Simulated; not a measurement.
# PuPt3, PBEsol: a self-consistent calculation at fixed positions

Program: an electronic-structure code (development build), plane waves with its own PAW datasets. The cell matches entry 1523570 of the Crystallography Open Database, at 1.033 times its volume per atom.

## Input

Lengths are in Å, energies in eV and positions fractional. Keys for the starting density, mixing and convergence are left out.

```yaml
crystal:
  lattice:
    - [4.149696, 0.0, 0.0]
    - [0.0, 4.149696, 0.0]
    - [0.0, 0.0, 4.149696]
  atoms:
    - { symbol: Pu, position: [0.0, 0.0, 0.0] }
    - { symbol: Pt, position: [0.0, 0.5, 0.5] }
    - { symbol: Pt, position: [0.5, 0.0, 0.5] }
    - { symbol: Pt, position: [0.5, 0.5, 0.0] }
kpoints:
  mp_grid: { grid: [4, 4, 4], shift: [0.5, 0.5, 0.5] }
magnetization:
  spin_polarized: false
scf:
  occupations: { method: cold, width: 0.055 }
  lower_state_search: "off"
hamiltonian:
  pseudopotentials: { kind: paw }
  xc: pbesol
basis:
  ecutwfc: 420
```

## Result

- Free energy: -52031.5907 eV per cell, -13007.8977 eV per atom (its zero depends on the PAW datasets)
- Energy extrapolated to zero smearing: -52031.5886 eV per cell
- Valence electrons: 70
- k-points at the start of the run: 4
- Spin: not polarised

Electrons near each atom are the smooth valence density's integral over a sphere (radii in Å: Pu 1.40, Pt 1.40). The spheres may overlap, only waves up to 11 Å⁻¹ are summed, and the values aren't ionic charges.

| Atom | Electrons |
|---|---|
| Pu 1 | 13.38 |
| Pt 2 | 16.98 |
| Pt 3 | 16.98 |
| Pt 4 | 16.98 |

Long-wave Fourier components of the smooth valence density, as the integral over the cell of the density times exp(-iG·r), in electrons:

| h k l | d, Å | Re | Im |
|---|---|---|---|
| 0 0 1 | 4.150 | -3.30 | 0.00 |
| 0 1 0 | 4.150 | -3.30 | 0.00 |
| 1 0 0 | 4.150 | -3.30 | 0.00 |
| 0 1 1 | 2.934 | -3.48 | 0.00 |
| 0 1 -1 | 2.934 | -3.48 | 0.00 |
| 1 0 1 | 2.934 | -3.48 | 0.00 |
| 1 0 -1 | 2.934 | -3.48 | 0.00 |
| 1 1 0 | 2.934 | -3.48 | 0.00 |
| 1 -1 0 | 2.934 | -3.48 | 0.00 |
| 1 1 1 | 2.396 | 30.3 | 0.00 |
| 1 1 -1 | 2.396 | 30.3 | 0.00 |
| 1 -1 1 | 2.396 | 30.3 | 0.00 |
| 1 -1 -1 | 2.396 | 30.3 | 0.00 |
| 0 0 2 | 2.075 | 24.0 | 0.00 |

This state isn't known to be the ground state.
